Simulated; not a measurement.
# Ge2Nd2Co2, PBE +U: a self-consistent calculation at fixed positions

Program: an electronic-structure code (development build), plane waves with its own PAW datasets. The cell matches entry 1528195 of the Crystallography Open Database, at 1.004 times its volume per atom.

## Input

Lengths are in Å, energies in eV and positions fractional. Keys for the starting density, mixing and convergence are left out.

```yaml
crystal:
  lattice:
    - [4.14517409, 0.0, 0.0]
    - [0.0, 4.14517409, 0.0]
    - [0.0, 0.0, 6.79347976]
  atoms:
    - { symbol: Ge, position: [0.0, 0.5, 0.81] }
    - { symbol: Ge, position: [0.5, 0.0, 0.19] }
    - { symbol: Nd, position: [0.0, 0.5, 0.31], spin: 3.0 }
    - { symbol: Nd, position: [0.5, 0.0, 0.69], spin: -3.0 }
    - { symbol: Co, position: [0.0, 0.0, 0.0], spin: 3.0 }
    - { symbol: Co, position: [0.5, 0.5, 0.0], spin: -3.0 }
kpoints:
  mp_grid: { grid: [4, 4, 3], shift: [0.5, 0.5, 0.5] }
magnetization:
  spin_polarized: true
scf:
  occupations: { method: gaussian, width: 0.1738 }
hamiltonian:
  pseudopotentials: { kind: paw }
  xc: pbe
  hubbard:
    projectors: all-electron-ortho-atomic
    sites:
      - { species: Co, l: d, u_eff: 4.79 }
      - { species: Nd, l: f, u_eff: 4.37 }
basis:
  ecutwfc: 420
```

## Result

- Free energy: -33501.1618 eV per cell, -5583.5270 eV per atom (its zero depends on the PAW datasets)
- Energy extrapolated to zero smearing: -33501.1391 eV per cell
- Valence electrons: 90
- k-points at the start of the run: 24 (the crystal's symmetry wasn't imposed)
- Spin: collinear
- Total spin moment of the cell: about 0.0 μB

Electrons near each atom are the smooth valence density's integral over a sphere (radii in Å: Ge 1.40, Nd 1.40, Co 1.39). The spheres may overlap, only waves up to 11 Å⁻¹ are summed, and the values aren't ionic charges. The spin moments are the program's own, from other spheres that don't overlap.

| Atom | Electrons | Spin moment, μB |
|---|---|---|
| Ge 1 | 13.29 | 0.01 |
| Ge 2 | 13.29 | -0.01 |
| Nd 3 | 11.59 | 3.02 |
| Nd 4 | 11.59 | -3.02 |
| Co 5 | 16.82 | 1.78 |
| Co 6 | 16.82 | -1.78 |

Long-wave Fourier components of the smooth valence density, as its integral over the cell times exp(-iG·r), in electrons:

| h k l | d, Å | Re | Im |
|---|---|---|---|
| 0 0 1 | 6.793 | 32.7 | 0.00 |
| 0 1 1 | 3.538 | 0.00 | -5.14 |
| 0 1 -1 | 3.538 | 0.00 | 5.14 |
| 1 0 1 | 3.538 | 0.00 | 5.13 |
| 1 0 -1 | 3.538 | 0.00 | -5.13 |
| 0 0 2 | 3.397 | 0.23 | 0.00 |
| 1 1 0 | 2.931 | -6.78 | 0.00 |
| 1 -1 0 | 2.931 | -6.78 | 0.00 |
| 1 1 1 | 2.691 | 21.2 | 0.00 |
| 1 1 -1 | 2.691 | 21.2 | 0.00 |
| 1 -1 1 | 2.691 | 21.2 | 0.00 |
| 1 -1 -1 | 2.691 | 21.2 | 0.00 |
| 0 1 2 | 2.627 | 0.00 | -19.5 |
| 0 1 -2 | 2.627 | 0.00 | 19.5 |

A later search on this cell and these settings reached a lower state, so the state above isn't the ground state. An open f shell has many self-consistent states, and a run often ends in a higher one.
